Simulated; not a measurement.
# Li2Eu2Ge2Se8, a composed functional: a self-consistent calculation at fixed positions

Program: an electronic-structure code (development build), plane waves with its own PAW datasets. The cell is a known structure type with other elements put in, then strained and with its atoms displaced. It was generated, and needn't be a real material.

## Input

Lengths are in Å, energies in eV and positions fractional. Keys for the starting density, mixing and convergence are left out.

```yaml
crystal:
  lattice:
    - [-10.291615, 0.010353, 0.019608]
    - [-0.000922, -5.171473, 3.198919]
    - [-0.011134, 5.166824, 3.19146]
  atoms:
    - { symbol: Li, position: [0.494621, 0.592795, 0.574752] }
    - { symbol: Li, position: [0.002294, 0.607475, 0.579885] }
    - { symbol: Eu, position: [0.508542, 0.146457, 0.118323] }
    - { symbol: Eu, position: [0.003592, 0.100899, 0.090721] }
    - { symbol: Ge, position: [0.218179, 0.390521, 0.866097] }
    - { symbol: Ge, position: [0.761078, 0.840944, 0.38002] }
    - { symbol: Se, position: [0.738938, 0.872808, 0.761823] }
    - { symbol: Se, position: [0.270718, 0.809062, 0.941963] }
    - { symbol: Se, position: [0.248098, 0.385824, 0.216875] }
    - { symbol: Se, position: [0.757601, 0.168616, 0.387052] }
    - { symbol: Se, position: [0.586791, 0.691683, 0.272676] }
    - { symbol: Se, position: [0.399716, 0.204375, 0.646725] }
    - { symbol: Se, position: [0.921338, 0.693795, 0.225616] }
    - { symbol: Se, position: [0.084198, 0.184343, 0.594756] }
kpoints:
  mp_grid: { grid: [2, 4, 4], shift: [0.5, 0.0, 0.0] }
magnetization:
  spin_polarized: false
scf:
  occupations: { method: fermi_dirac }
  lower_state_search: "off"
hamiltonian:
  pseudopotentials: { kind: paw }
  xc: { exchange: { b88: 0.41, pbe: 0.59 }, correlation: vwn5 }
basis:
  ecutwfc: 420
```

## Result

- Free energy: -70878.4184 eV per cell, -5062.7442 eV per atom (its zero depends on the PAW datasets)
- Energy extrapolated to zero smearing: -70877.9488 eV per cell
- Valence electrons: 196
- k-points at the start of the run: 16
- Spin: not polarised

Electrons near each atom are the smooth valence density's integral over a sphere (radii in Å: Li 1.40, Eu 1.40, Ge 1.40, Se 1.40). The spheres may overlap, only waves up to 11 Å⁻¹ are summed, and the values aren't ionic charges.

| Atom | Electrons |
|---|---|
| Li 1 | 2.63 |
| Li 2 | 2.48 |
| Eu 3 | 14.67 |
| Eu 4 | 14.69 |
| Ge 5 | 13.74 |
| Ge 6 | 15.07 |
| Se 7 | 15.19 |
| Se 8 | 15.05 |
| Se 9 | 15.27 |
| Se 10 | 15.57 |
| Se 11 | 15.55 |
| Se 12 | 15.14 |
| Se 13 | 15.71 |
| Se 14 | 15.34 |

Long-wave Fourier components of the smooth valence density, as its integral over the cell times exp(-iG·r), in electrons:

| h k l | d, Å | Re | Im |
|---|---|---|---|
| 1 0 0 | 10.291 | 2.64 | -0.86 |
| 0 1 0 | 5.439 | 23.6 | -12.1 |
| 0 0 1 | 5.432 | 3.00 | -26.3 |
| 0 1 -1 | 5.169 | -13.4 | 0.78 |
| 2 0 0 | 5.146 | -21.5 | -1.84 |
| 1 1 0 | 4.813 | -35.5 | 26.2 |
| 1 0 1 | 4.812 | 27.9 | -31.7 |
| 1 -1 0 | 4.805 | 39.4 | 27.9 |
| 1 0 -1 | 4.796 | -26.7 | -28.3 |
| 1 -1 1 | 4.623 | -15.0 | -8.33 |
| 1 1 -1 | 4.615 | 3.56 | 5.39 |
| 2 0 1 | 3.744 | 3.05 | -12.8 |
| 2 1 0 | 3.742 | -0.19 | -11.7 |
| 2 -1 0 | 3.734 | 8.15 | 17.6 |

This state isn't known to be the ground state.
